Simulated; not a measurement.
# V2F4, r2SCAN +U: a self-consistent calculation at fixed positions

Program: an electronic-structure code (development build), plane waves with its own PAW datasets. The cell is a known structure type with other elements put in, at an estimated volume. It was generated, and needn't be a real material.

## Input

Lengths are in Å, energies in eV and positions fractional. Keys for the starting density, mixing and convergence are left out.

```yaml
crystal:
  lattice:
    - [4.92003471, 0.0, 0.0]
    - [0.0, 4.92003471, 0.0]
    - [0.0, 0.0, 3.23419306]
  atoms:
    - { symbol: V, position: [0.0, 0.0, 0.0], spin: 3.0 }
    - { symbol: V, position: [0.5, 0.5, 0.5], spin: 3.0 }
    - { symbol: F, position: [0.304, 0.304, 0.0] }
    - { symbol: F, position: [0.696, 0.696, 0.0] }
    - { symbol: F, position: [0.804, 0.196, 0.5] }
    - { symbol: F, position: [0.196, 0.804, 0.5] }
kpoints:
  mp_grid: { grid: [4, 4, 6], shift: [0.0, 0.0, 0.5] }
magnetization:
  spin_polarized: true
scf:
  occupations: { method: fermi_dirac, width: 0.0137 }
hamiltonian:
  pseudopotentials: { kind: paw }
  xc: r2scan
  hubbard:
    projectors: all-electron-ortho-atomic
    sites: [{ species: V, l: d, u_eff: 3.24 }]
basis:
  ecutwfc: 500
```

## Result

- Free energy: -9078.3147 eV per cell, -1513.0525 eV per atom (its zero depends on the PAW datasets)
- Energy extrapolated to zero smearing: -9078.3147 eV per cell
- Valence electrons: 54
- k-points at the start of the run: 18
- Spin: collinear
- Total spin moment of the cell: about 6.0 μB

Electrons near each atom are the smooth valence density's integral over a sphere (radii in Å: V 1.40, F 0.96). The spheres may overlap, only waves up to 11 Å⁻¹ are summed, and the values aren't ionic charges. The spin moments are the program's own, from other spheres that don't overlap.

| Atom | Electrons | Spin moment, μB |
|---|---|---|
| V 1 | 12.05 | 2.33 |
| V 2 | 12.05 | 2.33 |
| F 3 | 6.78 | 0.02 |
| F 4 | 6.78 | 0.02 |
| F 5 | 6.78 | 0.02 |
| F 6 | 6.78 | 0.02 |

Long-wave Fourier components of the smooth valence density, as its integral over the cell times exp(-iG·r), in electrons:

| h k l | d, Å | Re | Im |
|---|---|---|---|
| 1 1 0 | 3.479 | 20.8 | 0.00 |
| 1 -1 0 | 3.479 | 20.8 | 0.00 |
| 0 1 1 | 2.703 | 8.64 | 0.00 |
| 0 1 -1 | 2.703 | 8.64 | 0.00 |
| 1 0 1 | 2.703 | 8.64 | 0.00 |
| 1 0 -1 | 2.703 | 8.64 | 0.00 |
| 0 2 0 | 2.460 | -0.64 | 0.00 |
| 2 0 0 | 2.460 | -0.64 | 0.00 |
| 1 1 1 | 2.369 | -16.8 | 0.00 |
| 1 1 -1 | 2.369 | -16.8 | 0.00 |
| 1 -1 1 | 2.369 | 16.8 | 0.00 |
| 1 -1 -1 | 2.369 | 16.8 | 0.00 |
| 1 2 0 | 2.200 | 10.5 | 0.00 |
| 1 -2 0 | 2.200 | -10.5 | 0.00 |

This state isn't known to be the ground state.
